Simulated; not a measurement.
# Mn2Si2Cl, r2SCANh: a self-consistent calculation at fixed positions

Program: an electronic-structure code (development build), plane waves with its own PAW datasets. The cell is a known structure type with other elements put in, then strained and with its atoms displaced. It was generated, and needn't be a real material.

## Input

Lengths are in Å, energies in eV and positions fractional. Keys for the starting density, mixing and convergence are left out.

```yaml
crystal:
  lattice:
    - [0.079459, 3.816765, -0.100824]
    - [3.916452, 0.079459, 0.090294]
    - [1.887401, 2.07156, -4.797368]
  atoms:
    - { symbol: Mn, position: [0.732576, 0.24288, 0.497687], spin: 4.5 }
    - { symbol: Mn, position: [0.271885, 0.741008, 0.50454], spin: -4.5 }
    - { symbol: Si, position: [0.349363, 0.381222, 0.228585] }
    - { symbol: Si, position: [0.615425, 0.630636, 0.751054] }
    - { symbol: Cl, position: [0.994885, 0.014379, 0.019322] }
kpoints:
  mp_grid: { grid: [3, 3, 2], shift: [0, 0, 0] }
magnetization:
  spin_polarized: true
scf:
  occupations: { method: fermi_dirac }
hamiltonian:
  pseudopotentials: { kind: paw }
  xc: r2scanh
basis:
  ecutwfc: 500
```

## Result

The hybrid ran on the mesh above. Its free energy and density were then corrected to a 5×5×4 mesh, by adding the change that an r2SCAN run showed between the two meshes.

- Free energy: -10165.5260 eV per cell, -2033.1052 eV per atom (its zero depends on the PAW datasets)
- Valence electrons: 45
- k-points at the start of the run: 10
- Spin: collinear
- Total spin moment of the cell: about -5.0 μB

Electrons near each atom are the smooth valence density's integral over a sphere (radii in Å: Mn 1.40, Si 1.40, Cl 1.28). The spheres may overlap, only waves up to 11 Å⁻¹ are summed, and the values aren't ionic charges. The spin moments are the program's own, from other spheres that don't overlap.

| Atom | Electrons | Spin moment, μB |
|---|---|---|
| Mn 1 | 14.94 | -2.74 |
| Mn 2 | 14.92 | -2.77 |
| Si 3 | 3.87 | 0.22 |
| Si 4 | 4.02 | 0.21 |
| Cl 5 | 6.23 | 0.02 |

Long-wave Fourier components of the smooth valence density, as its integral over the cell times exp(-iG·r), in electrons:

| h k l | d, Å | Re | Im |
|---|---|---|---|
| 0 0 1 | 4.783 | -20.1 | -0.41 |
| 0 1 0 | 3.682 | 1.75 | -0.30 |
| 1 0 1 | 3.607 | 5.04 | -0.92 |
| 0 1 1 | 3.561 | 1.37 | -0.95 |
| 1 0 0 | 3.476 | -0.65 | -0.05 |
| 1 1 1 | 2.790 | -14.7 | -0.86 |
| 1 -1 0 | 2.672 | -14.5 | 1.87 |
| 0 1 -1 | 2.531 | 4.02 | 0.01 |
| 1 0 2 | 2.513 | 0.17 | -0.26 |
| 0 1 2 | 2.416 | 3.68 | -0.74 |
| 1 1 2 | 2.415 | 20.0 | -0.29 |
| 1 -1 1 | 2.406 | 20.0 | -1.23 |
| 1 1 0 | 2.404 | 19.9 | 0.45 |
| 0 0 2 | 2.392 | 19.4 | -0.93 |

This state isn't known to be the ground state.
